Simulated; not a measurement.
# Ba4Cd4As6, r2SCAN: a self-consistent calculation at fixed positions

Program: an electronic-structure code (development build), plane waves with its own PAW datasets. The cell is a crystal's, with a point defect. It was generated, and needn't be a real material.

## Input

Lengths are in Å, energies in eV and positions fractional. Keys for the starting density, mixing and convergence are left out.

```yaml
crystal:
  lattice:
    - [-0.062614, 4.562652, -0.020824]
    - [8.748203, -2.399662, -0.03231]
    - [-0.994621, 2.341855, -10.34171]
  atoms:
    - { symbol: Ba, position: [0.260101, 0.866089, 0.335777] }
    - { symbol: Ba, position: [0.749421, 0.152614, 0.672655] }
    - { symbol: Cd, position: [0.387305, 0.725889, 0.951208] }
    - { symbol: Ba, position: [0.615471, 0.268659, 0.041795] }
    - { symbol: Cd, position: [0.010424, 0.76771, 0.688277] }
    - { symbol: Cd, position: [0.942653, 0.219796, 0.307987] }
    - { symbol: Ba, position: [0.365131, 0.467498, 0.660225] }
    - { symbol: Cd, position: [0.584637, 0.536147, 0.349797] }
    - { symbol: As, position: [0.061884, 0.040894, 0.884087] }
    - { symbol: As, position: [0.919454, 0.960755, 0.10501] }
    - { symbol: As, position: [0.139321, 0.50646, 0.200142] }
    - { symbol: As, position: [0.843623, 0.484379, 0.797347] }
    - { symbol: As, position: [0.40968, 0.234342, 0.460491] }
    - { symbol: As, position: [0.614812, 0.7759, 0.539963] }
kpoints:
  mp_grid: { grid: [4, 2, 2], shift: [0.5, 0.5, 0.0] }
magnetization:
  spin_polarized: false
scf:
  occupations: { method: fermi_dirac }
  lower_state_search: "off"
hamiltonian:
  pseudopotentials: { kind: paw }
  xc: r2scan
basis:
  ecutwfc: 500
```

## Result

- Free energy: -86126.0045 eV per cell, -6151.8575 eV per atom (its zero depends on the PAW datasets)
- Energy extrapolated to zero smearing: -86125.9650 eV per cell
- Valence electrons: 210
- k-points at the start of the run: 8
- Spin: not polarised

Electrons near each atom are the smooth valence density's integral over a sphere (radii in Å: Ba 1.40, Cd 1.40, As 1.40). The spheres may overlap, only waves up to 11 Å⁻¹ are summed, and the values aren't ionic charges.

| Atom | Electrons |
|---|---|
| Ba 1 | 7.36 |
| Ba 2 | 7.40 |
| Cd 3 | 18.44 |
| Ba 4 | 7.35 |
| Cd 5 | 18.69 |
| Cd 6 | 18.71 |
| Ba 7 | 7.70 |
| Cd 8 | 18.72 |
| As 9 | 14.04 |
| As 10 | 13.96 |
| As 11 | 14.02 |
| As 12 | 14.30 |
| As 13 | 14.20 |
| As 14 | 14.13 |

Long-wave Fourier components of the smooth valence density, as its integral over the cell times exp(-iG·r), in electrons:

| h k l | d, Å | Re | Im |
|---|---|---|---|
| 0 0 1 | 10.336 | -9.10 | -3.58 |
| 0 1 0 | 8.681 | -11.6 | 11.2 |
| 0 1 -1 | 6.955 | 39.4 | 1.31 |
| 0 1 1 | 6.377 | -13.3 | 14.2 |
| 0 0 2 | 5.168 | -14.1 | 16.6 |
| 0 1 -2 | 4.622 | 8.78 | 18.8 |
| 1 -1 1 | 4.370 | 11.5 | 6.33 |
| 0 2 0 | 4.340 | -12.4 | -7.94 |
| 1 -1 0 | 4.314 | 17.1 | 7.77 |
| 1 0 0 | 4.300 | 13.7 | 5.36 |
| 0 1 2 | 4.279 | 41.2 | 0.07 |
| 1 0 1 | 4.276 | 18.6 | -3.69 |
| 0 2 -1 | 4.133 | 30.4 | 10.7 |
| 0 2 1 | 3.882 | 24.0 | -12.5 |

This state isn't known to be the ground state.
